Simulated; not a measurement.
# Sc4Sb4, PBE: a self-consistent calculation at fixed positions

Program: an electronic-structure code (development build), plane waves with its own PAW datasets. The cell is strained, with displaced atoms. It was generated, and needn't be a real material.

## Input

Lengths are in Å, energies in eV and positions fractional. Keys for the starting density, mixing and convergence are left out.

```yaml
crystal:
  lattice:
    - [-2.886093, -0.007113, 2.843588]
    - [2.829214, -5.417959, 2.800936]
    - [2.863099, 5.437617, 2.806368]
  atoms:
    - { symbol: Sc, position: [0.996282, 0.247415, 0.74694] }
    - { symbol: Sc, position: [0.00592, 0.746169, 0.251337] }
    - { symbol: Sc, position: [0.502953, 0.245302, 0.249178] }
    - { symbol: Sc, position: [0.489674, 0.749836, 0.749559] }
    - { symbol: Sb, position: [0.007529, 0.008558, 0.986529] }
    - { symbol: Sb, position: [0.993481, 0.501904, 0.507955] }
    - { symbol: Sb, position: [0.517488, 0.017534, 0.502663] }
    - { symbol: Sb, position: [0.513794, 0.491892, 0.00619] }
kpoints:
  mp_grid: { grid: [5, 3, 3], shift: [0.0, 0.5, 0.0] }
magnetization:
  spin_polarized: false
scf:
  occupations: { method: fermi_dirac }
  lower_state_search: "off"
hamiltonian:
  pseudopotentials: { kind: paw }
  xc: pbe
basis:
  ecutwfc: 420
```

## Result

- Free energy: -34487.2091 eV per cell, -4310.9011 eV per atom (its zero depends on the PAW datasets)
- Energy extrapolated to zero smearing: -34487.1838 eV per cell
- Valence electrons: 104
- k-points at the start of the run: 23
- Spin: not polarised

Electrons near each atom are the smooth valence density's integral over a sphere (radii in Å: Sc 1.40, Sb 1.40). The spheres may overlap, only waves up to 11 Å⁻¹ are summed, and the values aren't ionic charges.

| Atom | Electrons |
|---|---|
| Sc 1 | 9.84 |
| Sc 2 | 9.64 |
| Sc 3 | 9.77 |
| Sc 4 | 9.69 |
| Sb 5 | 13.46 |
| Sb 6 | 13.46 |
| Sb 7 | 13.47 |
| Sb 8 | 13.45 |

Long-wave Fourier components of the smooth valence density, as the integral over the cell of the density times exp(-iG·r), in electrons:

| h k l | d, Å | Re | Im |
|---|---|---|---|
| 0 0 1 | 6.450 | -0.28 | 1.49 |
| 0 1 0 | 6.419 | 0.11 | -2.68 |
| 0 1 -1 | 5.428 | -0.02 | -1.27 |
| 1 0 0 | 4.051 | 0.10 | 1.62 |
| 0 1 1 | 3.995 | 0.06 | 1.02 |
| 1 0 -1 | 3.453 | -0.45 | -2.74 |
| 1 -1 0 | 3.441 | -1.37 | -1.81 |
| 1 1 0 | 3.411 | 0.95 | 0.52 |
| 1 0 1 | 3.409 | -0.06 | 0.52 |
| 0 1 -2 | 3.302 | 0.12 | -4.92 |
| 0 2 -1 | 3.290 | 0.60 | 1.26 |
| 1 1 -1 | 3.252 | 10.8 | -3.50 |
| 1 -1 1 | 3.241 | 11.0 | -0.81 |
| 0 0 2 | 3.225 | 10.8 | -0.66 |

This state isn't known to be the ground state.
